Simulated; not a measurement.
# Ag2Te4Ga2, PBE: a self-consistent calculation at fixed positions

Program: an electronic-structure code (development build), plane waves with its own PAW datasets. The cell is strained, with displaced atoms. It was generated, and needn't be a real material.

## Input

Lengths are in Å, energies in eV and positions fractional. Keys for the starting density, mixing and convergence are left out.

```yaml
crystal:
  lattice:
    - [0.050068, 6.29606, 0.037242]
    - [6.356499, 0.050068, -0.047261]
    - [3.248155, 3.137705, -6.117088]
  atoms:
    - { symbol: Ag, position: [0.029815, 0.970862, 0.989673] }
    - { symbol: Ag, position: [0.73913, 0.223441, 0.50519] }
    - { symbol: Te, position: [0.365784, 0.376951, 0.774917] }
    - { symbol: Te, position: [0.624491, 0.144709, 0.249008] }
    - { symbol: Te, position: [0.868442, 0.88184, 0.746315] }
    - { symbol: Te, position: [0.148176, 0.640197, 0.266583] }
    - { symbol: Ga, position: [0.496883, 0.516807, 0.001175] }
    - { symbol: Ga, position: [0.261354, 0.741069, 0.484289] }
kpoints:
  mp_grid: { grid: [3, 3, 3], shift: [0.5, 0.5, 0.5] }
magnetization:
  spin_polarized: false
scf:
  occupations: { method: fermi_dirac }
  lower_state_search: "off"
hamiltonian:
  pseudopotentials: { kind: paw }
  xc: pbe
basis:
  ecutwfc: 420
```

## Result

- Free energy: -50668.3077 eV per cell, -6333.5385 eV per atom (its zero depends on the PAW datasets)
- Energy extrapolated to zero smearing: -50668.3061 eV per cell
- Valence electrons: 128
- k-points at the start of the run: 14
- Spin: not polarised

Electrons near each atom are the smooth valence density's integral over a sphere (radii in Å: Ag 1.40, Te 1.40, Ga 1.40). The spheres may overlap, only waves up to 11 Å⁻¹ are summed, and the values aren't ionic charges.

| Atom | Electrons |
|---|---|
| Ag 1 | 18.12 |
| Ag 2 | 18.17 |
| Te 3 | 14.15 |
| Te 4 | 14.15 |
| Te 5 | 14.19 |
| Te 6 | 14.27 |
| Ga 7 | 11.97 |
| Ga 8 | 12.03 |

Long-wave Fourier components of the smooth valence density, as the integral over the cell of the density times exp(-iG·r), in electrons:

| h k l | d, Å | Re | Im |
|---|---|---|---|
| 0 0 1 | 6.111 | 0.51 | 0.34 |
| 0 1 1 | 5.673 | 3.49 | 8.52 |
| 1 0 0 | 5.624 | 1.73 | 0.55 |
| 0 1 0 | 5.604 | 7.24 | -1.43 |
| 1 0 1 | 5.570 | 1.78 | -6.24 |
| 1 1 1 | 4.509 | -0.43 | -8.56 |
| 1 -1 0 | 4.437 | -0.95 | -0.47 |
| 1 1 2 | 3.632 | 39.4 | -37.0 |
| 1 1 0 | 3.624 | 51.2 | 45.3 |
| 1 -1 -1 | 3.623 | 51.5 | -50.8 |
| 1 -1 1 | 3.559 | 46.9 | 37.4 |
| 0 1 2 | 3.453 | 2.91 | -2.92 |
| 1 0 -1 | 3.439 | 5.82 | -9.83 |
| 0 1 -1 | 3.407 | 0.45 | 3.79 |

This state isn't known to be the ground state.
